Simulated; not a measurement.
# Br2Li2Te4H8, LDA: a self-consistent calculation at fixed positions

Program: an electronic-structure code (development build), plane waves with its own PAW datasets. The cell is a known structure type with other elements put in, at an estimated volume. It was generated, and needn't be a real material.

## Input

Lengths are in Å, energies in eV and positions fractional. Keys for the starting density, mixing and convergence are left out.

```yaml
crystal:
  lattice:
    - [6.214705, 0.0, 0.0]
    - [3.10258, 6.829152, 0.0]
    - [1.039677, 3.183898, 6.723363]
  atoms:
    - { symbol: Br, position: [0.25544, 0.12204, 0.23322] }
    - { symbol: Br, position: [0.74456, 0.87796, 0.76678] }
    - { symbol: Li, position: [0.309, 0.378, 0.483] }
    - { symbol: Li, position: [0.691, 0.622, 0.517] }
    - { symbol: Te, position: [0.9858, 0.7182, 0.2951] }
    - { symbol: Te, position: [0.0142, 0.2818, 0.7049] }
    - { symbol: Te, position: [0.6131, 0.4807, 0.2914] }
    - { symbol: Te, position: [0.3869, 0.5193, 0.7086] }
    - { symbol: H, position: [0.978946, 0.862133, 0.315071] }
    - { symbol: H, position: [0.021054, 0.137867, 0.684929] }
    - { symbol: H, position: [0.808113, 0.371732, 0.301509] }
    - { symbol: H, position: [0.191887, 0.628268, 0.698491] }
    - { symbol: H, position: [0.58352, 0.622471, 0.138905] }
    - { symbol: H, position: [0.41648, 0.377529, 0.861095] }
    - { symbol: H, position: [0.967163, 0.779301, 0.127484] }
    - { symbol: H, position: [0.032837, 0.220699, 0.872516] }
kpoints:
  mp_grid: { grid: [3, 3, 3], shift: [0.0, 0.5, 0.0] }
magnetization:
  spin_polarized: false
scf:
  occupations: { method: fermi_dirac }
  lower_state_search: "off"
hamiltonian:
  pseudopotentials: { kind: paw }
  xc: lda
basis:
  ecutwfc: 420
```

## Result

- Free energy: -33179.3299 eV per cell, -2073.7081 eV per atom (its zero depends on the PAW datasets)
- Energy extrapolated to zero smearing: -33179.3299 eV per cell
- Valence electrons: 92
- k-points at the start of the run: 14
- Spin: not polarised

Electrons near each atom are the smooth valence density's integral over a sphere (radii in Å: Br 1.40, Li 1.40, Te 1.40, H 0.66). The spheres may overlap, only waves up to 11 Å⁻¹ are summed, and the values aren't ionic charges.

| Atom | Electrons |
|---|---|
| Br 1 | 6.02 |
| Br 2 | 6.02 |
| Li 3 | 3.37 |
| Li 4 | 3.37 |
| Te 5 | 15.44 |
| Te 6 | 15.44 |
| Te 7 | 15.43 |
| Te 8 | 15.43 |
| H 9 | 1.31 |
| H 10 | 1.31 |
| H 11 | 1.31 |
| H 12 | 1.31 |
| H 13 | 1.31 |
| H 14 | 1.31 |
| H 15 | 1.31 |
| H 16 | 1.31 |

Long-wave Fourier components of the smooth valence density, as its integral over the cell times exp(-iG·r), in electrons:

| h k l | d, Å | Re | Im |
|---|---|---|---|
| 0 0 1 | 6.723 | -18.0 | 0.00 |
| 0 1 0 | 6.172 | -29.1 | 0.00 |
| 0 1 1 | 6.003 | 28.7 | 0.00 |
| 1 0 0 | 5.650 | 6.52 | 0.00 |
| 1 1 0 | 5.359 | 6.63 | 0.00 |
| 1 0 -1 | 4.447 | -10.9 | 0.00 |
| 1 0 1 | 4.213 | 8.76 | 0.00 |
| 0 1 -1 | 3.807 | -4.01 | 0.00 |
| 0 1 2 | 3.689 | 5.61 | 0.00 |
| 1 2 1 | 3.662 | 8.01 | 0.00 |
| 1 1 -1 | 3.659 | -5.55 | 0.00 |
| 1 -1 -1 | 3.559 | 38.5 | 0.00 |
| 1 -1 0 | 3.528 | 22.6 | 0.00 |
| 0 2 1 | 3.413 | -8.86 | 0.00 |

This state isn't known to be the ground state.
